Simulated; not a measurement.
# Ni2BGa, PBEsol: a self-consistent calculation at fixed positions

Program: an electronic-structure code (development build), plane waves with its own PAW datasets. The cell is a known structure type with other elements put in, then strained and with its atoms displaced. It was generated, and needn't be a real material.

## Input

Lengths are in Å, energies in eV and positions fractional. Keys for the starting density, mixing and convergence are left out.

```yaml
crystal:
  lattice:
    - [0.010556, 2.767583, 2.739317]
    - [2.696336, 0.031454, 2.718418]
    - [2.706474, 2.756822, 0.021316]
  atoms:
    - { symbol: Ni, position: [0.266875, 0.279689, 0.254463] }
    - { symbol: Ni, position: [0.774307, 0.747078, 0.757362] }
    - { symbol: B, position: [0.471417, 0.486802, 0.543235] }
    - { symbol: Ga, position: [0.972041, 0.057197, 0.983947] }
kpoints:
  mp_grid: { grid: [6, 6, 6], shift: [0.0, 0.0, 0.0] }
magnetization:
  spin_polarized: false
scf:
  occupations: { method: fermi_dirac }
  lower_state_search: "off"
hamiltonian:
  pseudopotentials: { kind: paw }
  xc: pbesol
basis:
  ecutwfc: 420
```

## Result

- Free energy: -15505.4194 eV per cell, -3876.3548 eV per atom (its zero depends on the PAW datasets)
- Energy extrapolated to zero smearing: -15505.3832 eV per cell
- Valence electrons: 52
- k-points at the start of the run: 112
- Spin: not polarised

Electrons near each atom are the smooth valence density's integral over a sphere (radii in Å: Ni 1.38, B 1.15, Ga 1.40). The spheres may overlap, only waves up to 11 Å⁻¹ are summed, and the values aren't ionic charges.

| Atom | Electrons |
|---|---|
| Ni 1 | 18.21 |
| Ni 2 | 18.24 |
| B 3 | 2.56 |
| Ga 4 | 12.90 |

Long-wave Fourier components of the smooth valence density, as its integral over the cell times exp(-iG·r), in electrons:

| h k l | d, Å | Re | Im |
|---|---|---|---|
| 1 1 1 | 3.165 | 9.81 | -1.25 |
| 1 0 0 | 3.149 | 8.45 | 1.30 |
| 0 0 1 | 3.132 | 8.17 | 1.31 |
| 0 1 0 | 3.117 | 4.45 | -3.15 |
| 1 0 1 | 2.746 | -16.3 | 6.64 |
| 1 1 0 | 2.718 | -15.8 | 4.25 |
| 0 1 1 | 2.696 | -16.2 | 0.70 |
| 2 1 1 | 1.947 | 26.0 | -6.87 |
| 1 1 2 | 1.931 | 26.4 | -5.72 |
| 0 1 -1 | 1.917 | 26.2 | -3.78 |
| 1 -1 0 | 1.917 | 26.0 | 2.53 |
| 1 2 1 | 1.914 | 25.1 | -9.33 |
| 1 0 -1 | 1.914 | 26.9 | -1.21 |
| 2 1 2 | 1.662 | 5.11 | 1.42 |

This state isn't known to be the ground state.
